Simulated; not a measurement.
# CrN2Ag, B3LYP: a self-consistent calculation at fixed positions

Program: an electronic-structure code (development build), plane waves with its own PAW datasets. The cell is a known structure type with other elements put in, then strained and with its atoms displaced. It was generated, and needn't be a real material.

## Input

Lengths are in Å, energies in eV and positions fractional. Keys for the starting density, mixing and convergence are left out.

```yaml
crystal:
  lattice:
    - [2.99991, 0.009746, 0.022688]
    - [-1.491515, 2.558627, -0.005313]
    - [0.041269, -1.694604, 6.177919]
  atoms:
    - { symbol: Cr, position: [0.471068, 0.028332, 0.465191], spin: 3.0 }
    - { symbol: "N", position: [0.1355, 0.280409, 0.317496] }
    - { symbol: "N", position: [0.895235, 0.779756, 0.675692] }
    - { symbol: Ag, position: [0.037495, 0.00765, 0.968831] }
kpoints:
  mp_grid: { grid: [7, 7, 3], shift: [0, 0, 0] }
magnetization:
  spin_polarized: true
scf:
  occupations: { method: fermi_dirac }
hamiltonian:
  pseudopotentials: { kind: paw }
  xc: b3lyp
basis:
  ecutwfc: 420
```

## Result

- Free energy: -11755.7257 eV per cell, -2938.9314 eV per atom (its zero depends on the PAW datasets)
- Energy extrapolated to zero smearing: -11755.7207 eV per cell
- Valence electrons: 43
- k-points at the start of the run: 74
- Spin: collinear
- Total spin moment of the cell: about 1.0 μB

Electrons near each atom are the smooth valence density's integral over a sphere (radii in Å: Cr 1.40, N 1.02, Ag 1.40). The spheres may overlap, only waves up to 11 Å⁻¹ are summed, and the values aren't ionic charges. The spin moments are the program's own, from other spheres that don't overlap.

| Atom | Electrons | Spin moment, μB |
|---|---|---|
| Cr 1 | 14.12 | 1.94 |
| N 2 | 4.97 | -0.32 |
| N 3 | 4.89 | -0.66 |
| Ag 4 | 18.51 | -0.16 |

Long-wave Fourier components of the smooth valence density, as its integral over the cell times exp(-iG·r), in electrons:

| h k l | d, Å | Re | Im |
|---|---|---|---|
| 0 0 1 | 6.181 | 0.59 | 0.51 |
| 0 0 2 | 3.091 | 16.1 | 8.80 |
| 1 0 0 | 2.577 | 6.88 | -4.56 |
| 1 -1 0 | 2.553 | 7.06 | -4.61 |
| 0 1 -1 | 2.538 | 8.16 | -0.52 |
| 1 -1 1 | 2.494 | 19.6 | 4.76 |
| 1 0 -1 | 2.490 | 19.6 | -4.93 |
| 0 1 0 | 2.474 | 18.6 | -2.00 |
| 1 0 1 | 2.280 | 12.0 | 2.91 |
| 1 -1 -1 | 2.245 | 11.5 | -2.89 |
| 0 1 -2 | 2.239 | 11.0 | -7.48 |
| 1 -1 2 | 2.130 | -0.59 | -3.79 |
| 0 1 1 | 2.113 | -2.03 | 1.77 |
| 1 0 -2 | 2.112 | -3.92 | -2.91 |

This state isn't known to be the ground state. A hybrid can settle in a wrong state on a partly filled d or f shell, so these values are doubtful.
